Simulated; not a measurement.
# Ca2H2ICs, PBE: a self-consistent calculation at fixed positions

Program: an electronic-structure code (development build), plane waves with its own PAW datasets. The cell is a crystal's, with a point defect. It was generated, and needn't be a real material.

## Input

Lengths are in Å, energies in eV and positions fractional. Keys for the starting density, mixing and convergence are left out.

```yaml
crystal:
  lattice:
    - [4.211173, -0.037696, -0.08985]
    - [-0.037696, 4.326413, -0.007932]
    - [-0.197335, -0.01742, 9.215335]
  atoms:
    - { symbol: Ca, position: [0.998676, 0.50079, 0.152364] }
    - { symbol: Ca, position: [0.49666, 0.983597, 0.836675] }
    - { symbol: H, position: [0.985069, 0.992918, 0.999597] }
    - { symbol: H, position: [0.491633, 0.470877, 0.010351] }
    - { symbol: I, position: [0.959414, 0.481102, 0.667795] }
    - { symbol: Cs, position: [0.50502, 0.031863, 0.327127] }
kpoints:
  mp_grid: { grid: [4, 4, 2], shift: [0.0, 0.5, 0.0] }
magnetization:
  spin_polarized: false
scf:
  occupations: { method: fermi_dirac }
  lower_state_search: "off"
hamiltonian:
  pseudopotentials: { kind: paw }
  xc: pbe
basis:
  ecutwfc: 420
```

## Result

- Free energy: -16850.9698 eV per cell, -2808.4950 eV per atom (its zero depends on the PAW datasets)
- Energy extrapolated to zero smearing: -16850.9081 eV per cell
- Valence electrons: 48
- k-points at the start of the run: 16
- Spin: not polarised

Electrons near each atom are the smooth valence density's integral over a sphere (radii in Å: Ca 1.40, H 0.66, I 1.40, Cs 1.40). The spheres may overlap, only waves up to 11 Å⁻¹ are summed, and the values aren't ionic charges.

| Atom | Electrons |
|---|---|
| Ca 1 | 8.43 |
| Ca 2 | 8.31 |
| H 3 | 0.60 |
| H 4 | 0.60 |
| I 5 | 15.11 |
| Cs 6 | 6.72 |

Long-wave Fourier components of the smooth valence density, as its integral over the cell times exp(-iG·r), in electrons:

| h k l | d, Å | Re | Im |
|---|---|---|---|
| 0 0 1 | 9.209 | 0.49 | 7.15 |
| 0 0 2 | 4.604 | -13.9 | -7.44 |
| 0 1 0 | 4.326 | -8.15 | -1.89 |
| 1 0 0 | 4.208 | 7.60 | 3.36 |
| 0 1 -1 | 3.922 | 3.71 | 4.59 |
| 0 1 1 | 3.909 | 3.57 | -1.82 |
| 1 0 -1 | 3.891 | -1.02 | -4.69 |
| 1 0 1 | 3.767 | -5.78 | 1.43 |
| 1 0 -2 | 3.175 | -5.07 | 20.7 |
| 0 1 -2 | 3.159 | 3.99 | -21.7 |
| 0 1 2 | 3.146 | 1.85 | 22.9 |
| 0 0 3 | 3.070 | 3.91 | -1.21 |
| 1 -1 0 | 3.043 | -22.8 | -1.56 |
| 1 0 2 | 3.042 | -0.37 | -22.5 |

This state isn't known to be the ground state.
